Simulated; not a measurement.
# Si2LuPt2, r2SCAN: a self-consistent calculation at fixed positions

Program: an electronic-structure code (development build), plane waves with its own PAW datasets. The cell is strained, with displaced atoms. It was generated, and needn't be a real material.

## Input

Lengths are in Å, energies in eV and positions fractional. Keys for the starting density, mixing and convergence are left out.

```yaml
crystal:
  lattice:
    - [-0.006616, 4.153389, 0.013725]
    - [4.185948, -0.006616, -0.004663]
    - [2.095324, 2.056732, -5.075438]
  atoms:
    - { symbol: Si, position: [0.359242, 0.42084, 0.264878] }
    - { symbol: Si, position: [0.650014, 0.676258, 0.711944] }
    - { symbol: Lu, position: [0.967957, 0.949629, 0.013516] }
    - { symbol: Pt, position: [0.746869, 0.263269, 0.472193] }
    - { symbol: Pt, position: [0.251536, 0.796179, 0.4621] }
kpoints:
  mp_grid: { grid: [5, 5, 4], shift: [0.5, 0.0, 0.5] }
magnetization:
  spin_polarized: false
scf:
  occupations: { method: fermi_dirac }
  lower_state_search: "off"
hamiltonian:
  pseudopotentials: { kind: paw }
  xc: r2scan
basis:
  ecutwfc: 500
```

## Result

- Free energy: -41099.3449 eV per cell, -8219.8690 eV per atom (its zero depends on the PAW datasets)
- Energy extrapolated to zero smearing: -41099.3071 eV per cell
- Valence electrons: 69
- k-points at the start of the run: 50
- Spin: not polarised

Electrons near each atom are the smooth valence density's integral over a sphere (radii in Å: Si 1.40, Lu 1.40, Pt 1.40). The spheres may overlap, only waves up to 11 Å⁻¹ are summed, and the values aren't ionic charges.

| Atom | Electrons |
|---|---|
| Si 1 | 4.16 |
| Si 2 | 3.76 |
| Lu 3 | 22.75 |
| Pt 4 | 17.42 |
| Pt 5 | 17.45 |

Long-wave Fourier components of the smooth valence density, as its integral over the cell times exp(-iG·r), in electrons:

| h k l | d, Å | Re | Im |
|---|---|---|---|
| 0 0 1 | 5.080 | -8.79 | -8.04 |
| 0 1 1 | 3.873 | 14.9 | 4.99 |
| 0 1 0 | 3.867 | 18.7 | 6.39 |
| 1 0 0 | 3.853 | 16.3 | 3.97 |
| 1 0 1 | 3.836 | 16.3 | 2.05 |
| 1 -1 0 | 2.953 | -2.29 | -5.48 |
| 1 1 1 | 2.944 | -4.13 | 6.00 |
| 0 1 2 | 2.636 | 17.5 | 2.27 |
| 1 0 -1 | 2.633 | 17.2 | 4.17 |
| 0 1 -1 | 2.630 | 13.1 | 6.77 |
| 1 0 2 | 2.616 | 17.6 | 0.97 |
| 1 -1 -1 | 2.560 | 33.5 | -0.82 |
| 1 1 0 | 2.550 | 31.1 | 4.46 |
| 1 -1 1 | 2.546 | 31.7 | 3.92 |

This state isn't known to be the ground state.
